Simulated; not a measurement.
# B6Pd4, a composed functional: a self-consistent calculation at fixed positions

Program: an electronic-structure code (development build), plane waves with its own PAW datasets. The cell is a known structure type with other elements put in, at an estimated volume. It was generated, and needn't be a real material.

## Input

Lengths are in Å, energies in eV and positions fractional. Keys for the starting density, mixing and convergence are left out.

```yaml
crystal:
  lattice:
    - [3.16258977, 0.0, 0.0]
    - [1.58129488, -9.46509427, 0.0]
    - [0.0, 0.0, -3.08714073]
  atoms:
    - { symbol: B, position: [0.0236, 0.9528, 0.75] }
    - { symbol: B, position: [0.9764, 0.0472, 0.25] }
    - { symbol: Pd, position: [0.7037, 0.5926, 0.75] }
    - { symbol: Pd, position: [0.2963, 0.4074, 0.25] }
    - { symbol: B, position: [0.8287, 0.3426, 0.75] }
    - { symbol: B, position: [0.1713, 0.6574, 0.25] }
    - { symbol: B, position: [0.1186, 0.7628, 0.75] }
    - { symbol: B, position: [0.8814, 0.2372, 0.25] }
    - { symbol: Pd, position: [0.42766, 0.14468, 0.75] }
    - { symbol: Pd, position: [0.57234, 0.85532, 0.25] }
kpoints:
  mp_grid: { grid: [6, 2, 6], shift: [0.5, 0.0, 0.5] }
magnetization:
  spin_polarized: false
scf:
  occupations: { method: fermi_dirac }
  lower_state_search: "off"
hamiltonian:
  pseudopotentials: { kind: paw }
  xc: { exchange: { b88: 0.2, slater: 0.8 }, correlation: lda }
basis:
  ecutwfc: 420
```

## Result

- Free energy: -28445.1111 eV per cell, -2844.5111 eV per atom (its zero depends on the PAW datasets)
- Energy extrapolated to zero smearing: -28445.0325 eV per cell
- Valence electrons: 90
- k-points at the start of the run: 18
- Spin: not polarised

Electrons near each atom are the smooth valence density's integral over a sphere (radii in Å: B 1.15, Pd 1.40). The spheres may overlap, only waves up to 11 Å⁻¹ are summed, and the values aren't ionic charges.

| Atom | Electrons |
|---|---|
| B 1 | 3.24 |
| B 2 | 3.24 |
| Pd 3 | 17.73 |
| Pd 4 | 17.73 |
| B 5 | 3.05 |
| B 6 | 3.05 |
| B 7 | 3.24 |
| B 8 | 3.24 |
| Pd 9 | 17.64 |
| Pd 10 | 17.64 |

Long-wave Fourier components of the smooth valence density, as its integral over the cell times exp(-iG·r), in electrons:

| h k l | d, Å | Re | Im |
|---|---|---|---|
| 0 1 0 | 9.465 | -4.87 | 0.00 |
| 0 2 0 | 4.732 | 2.14 | 0.00 |
| 0 3 0 | 3.155 | -13.9 | 0.00 |
| 1 0 0 | 3.119 | -21.9 | 0.00 |
| 1 1 0 | 3.119 | -21.9 | 0.00 |
| 0 1 1 | 2.935 | 4.21 | 0.00 |
| 0 1 -1 | 2.935 | -4.21 | 0.00 |
| 1 2 0 | 2.827 | 10.7 | 0.00 |
| 1 -1 0 | 2.827 | 10.7 | 0.00 |
| 0 2 1 | 2.586 | 35.0 | 0.00 |
| 0 2 -1 | 2.586 | -35.0 | 0.00 |
| 1 3 0 | 2.427 | -5.66 | 0.00 |
| 1 -2 0 | 2.427 | -5.66 | 0.00 |
| 0 4 0 | 2.366 | -27.8 | 0.00 |

This state isn't known to be the ground state.
